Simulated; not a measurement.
# YS2Cs, PBEsol: a self-consistent calculation at fixed positions

Program: an electronic-structure code (development build), plane waves with its own PAW datasets. The cell is a known structure type with other elements put in, at an estimated volume. It was generated, and needn't be a real material.

## Input

Lengths are in Å, energies in eV and positions fractional. Keys for the starting density, mixing and convergence are left out.

```yaml
crystal:
  lattice:
    - [2.112978, 3.659784, 0.0]
    - [-2.112978, 3.659784, 0.0]
    - [0.0, -2.439856, 7.575691]
  atoms:
    - { symbol: "Y", position: [0.5, 0.5, 0.5] }
    - { symbol: S, position: [0.2334, 0.2334, 0.7002] }
    - { symbol: S, position: [0.7666, 0.7666, 0.2998] }
    - { symbol: Cs, position: [0.0, 0.0, 0.0] }
kpoints:
  mp_grid: { grid: [5, 5, 3], shift: [0.5, 0.5, 0.5] }
magnetization:
  spin_polarized: false
scf:
  occupations: { method: methfessel_paxton, width: 0.0174 }
  lower_state_search: "off"
hamiltonian:
  pseudopotentials: { kind: paw }
  xc: pbesol
basis:
  ecutwfc: 420
```

## Result

- Free energy: -11157.9634 eV per cell, -2789.4908 eV per atom (its zero depends on the PAW datasets)
- Energy extrapolated to zero smearing: -11157.9634 eV per cell
- Valence electrons: 32
- k-points at the start of the run: 24
- Spin: not polarised

Electrons near each atom are the smooth valence density's integral over a sphere (radii in Å: Y 1.40, S 1.32, Cs 1.40). The spheres may overlap, only waves up to 11 Å⁻¹ are summed, and the values aren't ionic charges.

| Atom | Electrons |
|---|---|
| Y 1 | 8.69 |
| S 2 | 5.31 |
| S 3 | 5.31 |
| Cs 4 | 6.72 |

Long-wave Fourier components of the smooth valence density, as the integral over the cell of the density times exp(-iG·r), in electrons:

| h k l | d, Å | Re | Im |
|---|---|---|---|
| 0 0 1 | 7.576 | -5.39 | 0.00 |
| 0 0 2 | 3.788 | 4.87 | 0.00 |
| 0 1 0 | 3.613 | -1.33 | 0.00 |
| 1 0 0 | 3.613 | -1.33 | 0.00 |
| 1 1 -1 | 3.613 | -1.33 | 0.00 |
| 0 1 -1 | 3.484 | 3.35 | 0.00 |
| 1 0 -1 | 3.484 | 3.35 | 0.00 |
| 1 1 0 | 3.484 | 3.36 | 0.00 |
| 0 1 1 | 3.077 | 13.6 | 0.00 |
| 1 0 1 | 3.077 | 13.6 | 0.00 |
| 1 1 -2 | 3.077 | 13.6 | 0.00 |
| 0 1 -2 | 2.851 | 0.18 | 0.00 |
| 1 0 -2 | 2.851 | 0.18 | 0.00 |
| 1 1 1 | 2.851 | 0.18 | 0.00 |

This state isn't known to be the ground state.
